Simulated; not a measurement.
# Ga2MnLi, r2SCAN: a self-consistent calculation at fixed positions

Program: an electronic-structure code (development build), plane waves with its own PAW datasets. The cell is a known structure type with other elements put in, then strained and with its atoms displaced. It was generated, and needn't be a real material.

## Input

Lengths are in Å, energies in eV and positions fractional. Keys for the starting density, mixing and convergence are left out.

```yaml
crystal:
  lattice:
    - [0.00342, 2.91314, 3.038361]
    - [2.996617, -0.004141, 3.045922]
    - [3.009959, 2.934042, -0.017483]
  atoms:
    - { symbol: Ga, position: [0.226618, 0.196837, 0.23613] }
    - { symbol: Ga, position: [0.799669, 0.796726, 0.730188] }
    - { symbol: Mn, position: [0.57417, 0.517999, 0.355673] }
    - { symbol: Li, position: [0.003736, 0.01213, 0.994151] }
kpoints:
  mp_grid: { grid: [5, 5, 5], shift: [0.0, 0.0, 0.0] }
magnetization:
  spin_polarized: false
scf:
  occupations: { method: gaussian, width: 0.023 }
  lower_state_search: "off"
hamiltonian:
  pseudopotentials: { kind: paw }
  xc: r2scan
basis:
  ecutwfc: 500
```

## Result

- Free energy: -11688.0381 eV per cell, -2922.0095 eV per atom (its zero depends on the PAW datasets)
- Energy extrapolated to zero smearing: -11688.0375 eV per cell
- Valence electrons: 44
- k-points at the start of the run: 63
- Spin: not polarised

Electrons near each atom are the smooth valence density's integral over a sphere (radii in Å: Ga 1.40, Mn 1.40, Li 1.40). The spheres may overlap, only waves up to 11 Å⁻¹ are summed, and the values aren't ionic charges.

| Atom | Electrons |
|---|---|
| Ga 1 | 12.44 |
| Ga 2 | 12.43 |
| Mn 3 | 14.86 |
| Li 4 | 3.31 |

Long-wave Fourier components of the smooth valence density, as its integral over the cell times exp(-iG·r), in electrons:

| h k l | d, Å | Re | Im |
|---|---|---|---|
| 0 0 1 | 3.474 | -5.23 | -9.03 |
| 0 1 0 | 3.453 | -3.18 | 1.26 |
| 1 1 1 | 3.447 | -18.5 | -4.24 |
| 1 0 0 | 3.442 | -3.62 | 4.75 |
| 1 1 0 | 3.051 | -4.99 | -5.09 |
| 0 1 1 | 3.002 | -8.12 | 5.27 |
| 1 0 1 | 2.926 | -6.39 | 4.06 |
| 1 0 -1 | 2.143 | 16.9 | -10.5 |
| 1 2 1 | 2.136 | 19.0 | 2.08 |
| 0 1 -1 | 2.120 | 19.2 | -7.99 |
| 2 1 1 | 2.103 | 19.8 | -1.67 |
| 1 1 2 | 2.101 | 16.6 | 9.31 |
| 1 -1 0 | 2.089 | 22.9 | -4.04 |
| 1 1 -1 | 1.837 | 7.59 | 5.39 |

This state isn't known to be the ground state.
